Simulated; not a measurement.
# Sn8Pr4Ni8, PBE: a self-consistent calculation at fixed positions

Program: an electronic-structure code (development build), plane waves with its own PAW datasets. The cell is a slab in vacuum. It was generated, and needn't be a real material.

## Input

Lengths are in Å, energies in eV and positions fractional. Keys for the starting density, mixing and convergence are left out.

```yaml
crystal:
  lattice:
    - [4.483082, 0.0, 0.0]
    - [0.026747, -4.498108, 0.0]
    - [0.0, 0.0, 28.19922]
  atoms:
    - { symbol: Sn, position: [0.221971, 0.816192, 0.159141] }
    - { symbol: Sn, position: [0.681157, 0.294921, 0.339446] }
    - { symbol: Sn, position: [0.139617, 0.908581, 0.525096] }
    - { symbol: Sn, position: [0.720926, 0.33664, 0.708678] }
    - { symbol: Sn, position: [0.222778, 0.814122, 0.073839] }
    - { symbol: Sn, position: [0.689675, 0.298884, 0.252608] }
    - { symbol: Sn, position: [0.16878, 0.734051, 0.432748] }
    - { symbol: Sn, position: [0.664499, 0.320414, 0.607189] }
    - { symbol: Pr, position: [0.674286, 0.285154, 0.125592] }
    - { symbol: Pr, position: [0.202797, 0.835865, 0.289003] }
    - { symbol: Pr, position: [0.704007, 0.296937, 0.476817] }
    - { symbol: Pr, position: [0.207489, 0.774396, 0.658443] }
    - { symbol: Ni, position: [0.653433, 0.842543, 0.024207] }
    - { symbol: Ni, position: [0.265005, 0.268163, 0.204989] }
    - { symbol: Ni, position: [0.683675, 0.782977, 0.38674] }
    - { symbol: Ni, position: [0.098154, 0.328789, 0.56337] }
    - { symbol: Ni, position: [0.239556, 0.283016, 0.024589] }
    - { symbol: Ni, position: [0.722439, 0.71078, 0.200288] }
    - { symbol: Ni, position: [0.184218, 0.321896, 0.385549] }
    - { symbol: Ni, position: [0.687439, 0.788039, 0.579141] }
kpoints:
  mp_grid: { grid: [4, 4, 1], shift: [0.5, 0.5, 0.0] }
magnetization:
  spin_polarized: false
scf:
  occupations: { method: fermi_dirac }
  lower_state_search: "off"
hamiltonian:
  pseudopotentials: { kind: paw }
  xc: pbe
basis:
  ecutwfc: 420
```

## Result

- Free energy: -122647.1297 eV per cell, -6132.3565 eV per atom (its zero depends on the PAW datasets)
- Energy extrapolated to zero smearing: -122646.0409 eV per cell
- Valence electrons: 308
- k-points at the start of the run: 8
- Spin: not polarised

Electrons near each atom are the smooth valence density's integral over a sphere (radii in Å: Sn 1.40, Pr 1.40, Ni 1.38). The spheres may overlap, only waves up to 11 Å⁻¹ are summed, and the values aren't ionic charges.

| Atom | Electrons |
|---|---|
| Sn 1 | 12.71 |
| Sn 2 | 12.57 |
| Sn 3 | 12.60 |
| Sn 4 | 12.17 |
| Sn 5 | 12.58 |
| Sn 6 | 12.68 |
| Sn 7 | 12.54 |
| Sn 8 | 12.64 |
| Pr 9 | 10.41 |
| Pr 10 | 10.34 |
| Pr 11 | 10.39 |
| Pr 12 | 10.35 |
| Ni 13 | 17.24 |
| Ni 14 | 17.76 |
| Ni 15 | 17.54 |
| Ni 16 | 17.95 |
| Ni 17 | 17.19 |
| Ni 18 | 17.70 |
| Ni 19 | 17.65 |
| Ni 20 | 17.77 |

Long-wave Fourier components of the smooth valence density, as its integral over the cell times exp(-iG·r), in electrons:

| h k l | d, Å | Re | Im |
|---|---|---|---|
| 0 0 1 | 28.199 | -55.7 | -85.4 |
| 0 0 2 | 14.100 | 23.5 | -61.9 |
| 0 0 3 | 9.400 | 18.0 | 0.86 |
| 0 0 4 | 7.050 | -5.97 | -8.70 |
| 0 0 5 | 5.640 | 68.8 | 1.89 |
| 0 0 6 | 4.700 | -10.5 | -79.0 |
| 0 1 0 | 4.498 | -6.23 | -4.01 |
| 1 0 0 | 4.483 | -7.14 | 2.65 |
| 0 1 1 | 4.442 | 17.1 | 4.68 |
| 0 1 -1 | 4.442 | 11.3 | 8.18 |
| 1 0 1 | 4.427 | -31.9 | -7.85 |
| 1 0 -1 | 4.427 | -6.89 | -25.7 |
| 0 1 2 | 4.285 | 21.9 | 10.7 |
| 0 1 -2 | 4.285 | 10.1 | 18.8 |

This state isn't known to be the ground state.
